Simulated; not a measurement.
# LuN, r2SCAN: a self-consistent calculation at fixed positions

Program: an electronic-structure code (development build), plane waves with its own PAW datasets. The cell is a known structure type with other elements put in, at an estimated volume. It was generated, and needn't be a real material.

## Input

Lengths are in Å, energies in eV and positions fractional. Keys for the starting density, mixing and convergence are left out.

```yaml
crystal:
  lattice:
    - [0.0, 2.544196, 2.544196]
    - [2.544196, 0.0, 2.544196]
    - [2.544196, 2.544196, 0.0]
  atoms:
    - { symbol: Lu, position: [0.0, 0.0, 0.0] }
    - { symbol: "N", position: [0.5, 0.5, 0.5] }
kpoints:
  mp_grid: { grid: [6, 6, 6], shift: [0.0, 0.0, 0.0] }
magnetization:
  spin_polarized: false
scf:
  occupations: { method: cold, width: 0.1384 }
  lower_state_search: "off"
hamiltonian:
  pseudopotentials: { kind: paw }
  xc: r2scan
basis:
  ecutwfc: 500
```

## Result

- Free energy: -15132.0513 eV per cell, -7566.0256 eV per atom (its zero depends on the PAW datasets)
- Energy extrapolated to zero smearing: -15132.0513 eV per cell
- Valence electrons: 30
- k-points at the start of the run: 16
- Spin: not polarised

Electrons near each atom are the smooth valence density's integral over a sphere (radii in Å: Lu 1.40, N 1.02). The spheres may overlap, only waves up to 11 Å⁻¹ are summed, and the values aren't ionic charges.

| Atom | Electrons |
|---|---|
| Lu 1 | 22.74 |
| N 2 | 4.73 |

Long-wave Fourier components of the smooth valence density, as its integral over the cell times exp(-iG·r), in electrons:

| h k l | d, Å | Re | Im |
|---|---|---|---|
| 0 0 1 | 2.938 | 13.5 | 0.00 |
| 0 1 0 | 2.938 | 13.5 | 0.00 |
| 1 0 0 | 2.938 | 13.5 | 0.00 |
| 1 1 1 | 2.938 | 13.5 | 0.00 |
| 0 1 1 | 2.544 | 18.5 | 0.00 |
| 1 0 1 | 2.544 | 18.5 | 0.00 |
| 1 1 0 | 2.544 | 18.5 | 0.00 |
| 0 1 -1 | 1.799 | 12.7 | 0.00 |
| 1 0 -1 | 1.799 | 12.7 | 0.00 |
| 1 1 2 | 1.799 | 12.7 | 0.00 |
| 1 2 1 | 1.799 | 12.7 | 0.00 |
| 1 -1 0 | 1.799 | 12.7 | 0.00 |
| 2 1 1 | 1.799 | 12.7 | 0.00 |
| 0 1 2 | 1.534 | 7.93 | 0.00 |

This state isn't known to be the ground state.
